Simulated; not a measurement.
# Sc2O4H2, PBE: a self-consistent calculation at fixed positions

Program: an electronic-structure code (development build), plane waves with its own PAW datasets. The cell is disordered. It was generated, and needn't be a real material.

## Input

Lengths are in Å, energies in eV and positions fractional. Keys for the starting density, mixing and convergence are left out.

```yaml
crystal:
  lattice:
    - [4.764829, -0.485966, -0.484986]
    - [-0.142246, 5.375467, -0.505373]
    - [-0.500121, 0.753219, 3.661885]
  atoms:
    - { symbol: Sc, position: [0.051535, 0.034031, 0.562444] }
    - { symbol: Sc, position: [0.790304, 0.454948, 0.912207] }
    - { symbol: O, position: [0.518753, 0.1821, 0.334072] }
    - { symbol: O, position: [0.157206, 0.58553, 0.497846] }
    - { symbol: O, position: [0.492987, 0.787056, 0.510768] }
    - { symbol: O, position: [0.703625, 0.902455, 0.972816] }
    - { symbol: H, position: [0.221498, 0.689152, 0.114268] }
    - { symbol: H, position: [0.387144, 0.768023, 0.87874] }
kpoints:
  mp_grid: { grid: [4, 4, 5], shift: [0.0, 0.0, 0.5] }
magnetization:
  spin_polarized: false
scf:
  occupations: { method: fermi_dirac }
  lower_state_search: "off"
hamiltonian:
  pseudopotentials: { kind: paw }
  xc: pbe
basis:
  ecutwfc: 420
```

## Result

- Free energy: -6566.2287 eV per cell, -820.7786 eV per atom (its zero depends on the PAW datasets)
- Energy extrapolated to zero smearing: -6566.1770 eV per cell
- Valence electrons: 48
- k-points at the start of the run: 42
- Spin: not polarised

Electrons near each atom are the smooth valence density's integral over a sphere (radii in Å: Sc 1.40, O 0.95, H 0.66). The spheres may overlap, only waves up to 11 Å⁻¹ are summed, and the values aren't ionic charges.

| Atom | Electrons |
|---|---|
| Sc 1 | 9.16 |
| Sc 2 | 9.16 |
| O 3 | 5.41 |
| O 4 | 5.45 |
| O 5 | 5.37 |
| O 6 | 5.43 |
| H 7 | 0.55 |
| H 8 | 0.52 |

Long-wave Fourier components of the smooth valence density, as its integral over the cell times exp(-iG·r), in electrons:

| h k l | d, Å | Re | Im |
|---|---|---|---|
| 0 1 0 | 5.344 | 3.26 | 3.55 |
| 1 0 0 | 4.642 | 0.16 | 5.15 |
| 1 -1 0 | 3.678 | -4.50 | 0.75 |
| 0 0 1 | 3.639 | -6.82 | 3.20 |
| 1 1 0 | 3.354 | 0.70 | -2.61 |
| 1 0 -1 | 3.269 | 1.40 | 8.40 |
| 0 1 1 | 3.135 | -8.47 | -2.79 |
| 1 -1 -1 | 2.984 | -0.15 | -6.49 |
| 0 1 -1 | 2.895 | -2.38 | 0.24 |
| 0 2 0 | 2.672 | 6.07 | -0.58 |
| 1 1 -1 | 2.627 | -12.9 | -4.09 |
| 1 0 1 | 2.580 | -3.68 | 17.8 |
| 1 -2 0 | 2.415 | 21.1 | 5.94 |
| 1 1 1 | 2.332 | 2.10 | 0.64 |

This state isn't known to be the ground state.
